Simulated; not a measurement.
# LaAu2Ge2, PBE: a self-consistent calculation at fixed positions

Program: an electronic-structure code (development build), plane waves with its own PAW datasets. The cell is a known structure type with other elements put in, then strained and with its atoms displaced. It was generated, and needn't be a real material.

## Input

Lengths are in Å, energies in eV and positions fractional. Keys for the starting density, mixing and convergence are left out.

```yaml
crystal:
  lattice:
    - [-0.00777, 4.340971, 0.116081]
    - [4.472742, -0.00777, 0.069564]
    - [2.152165, 2.03257, -5.355958]
  atoms:
    - { symbol: La, position: [0.051182, 0.034529, 0.950257] }
    - { symbol: Au, position: [0.823017, 0.326683, 0.485771] }
    - { symbol: Au, position: [0.228596, 0.783119, 0.483413] }
    - { symbol: Ge, position: [0.379784, 0.41478, 0.212641] }
    - { symbol: Ge, position: [0.635137, 0.670333, 0.715337] }
kpoints:
  mp_grid: { grid: [5, 4, 4], shift: [0.5, 0.0, 0.5] }
magnetization:
  spin_polarized: false
scf:
  occupations: { method: cold, width: 0.0958 }
  lower_state_search: "off"
hamiltonian:
  pseudopotentials: { kind: paw }
  xc: pbe
basis:
  ecutwfc: 420
```

## Result

- Free energy: -41140.9471 eV per cell, -8228.1894 eV per atom (its zero depends on the PAW datasets)
- Energy extrapolated to zero smearing: -41140.9473 eV per cell
- Valence electrons: 77
- k-points at the start of the run: 40
- Spin: not polarised

Electrons near each atom are the smooth valence density's integral over a sphere (radii in Å: La 1.40, Au 1.40, Ge 1.40). The spheres may overlap, only waves up to 11 Å⁻¹ are summed, and the values aren't ionic charges.

| Atom | Electrons |
|---|---|
| La 1 | 8.16 |
| Au 2 | 18.08 |
| Au 3 | 18.05 |
| Ge 4 | 13.03 |
| Ge 5 | 13.21 |

Long-wave Fourier components of the smooth valence density, as its integral over the cell times exp(-iG·r), in electrons:

| h k l | d, Å | Re | Im |
|---|---|---|---|
| 0 0 1 | 5.441 | -24.7 | -0.69 |
| 0 1 0 | 4.181 | -12.8 | 4.17 |
| 1 0 0 | 4.102 | -1.49 | -2.59 |
| 0 1 1 | 4.092 | -6.21 | 0.25 |
| 1 0 1 | 3.959 | -18.4 | -2.35 |
| 1 -1 0 | 3.120 | -0.12 | -0.48 |
| 1 1 1 | 3.106 | 3.63 | 6.08 |
| 0 1 -1 | 2.860 | 17.5 | -9.43 |
| 1 0 -1 | 2.856 | 9.61 | -4.16 |
| 0 1 2 | 2.776 | 12.2 | 4.17 |
| 1 1 0 | 2.767 | 19.5 | -11.1 |
| 1 -1 -1 | 2.725 | 24.2 | 0.49 |
| 0 0 2 | 2.721 | 7.08 | -2.00 |
| 1 0 2 | 2.715 | 21.0 | 6.04 |

This state isn't known to be the ground state.
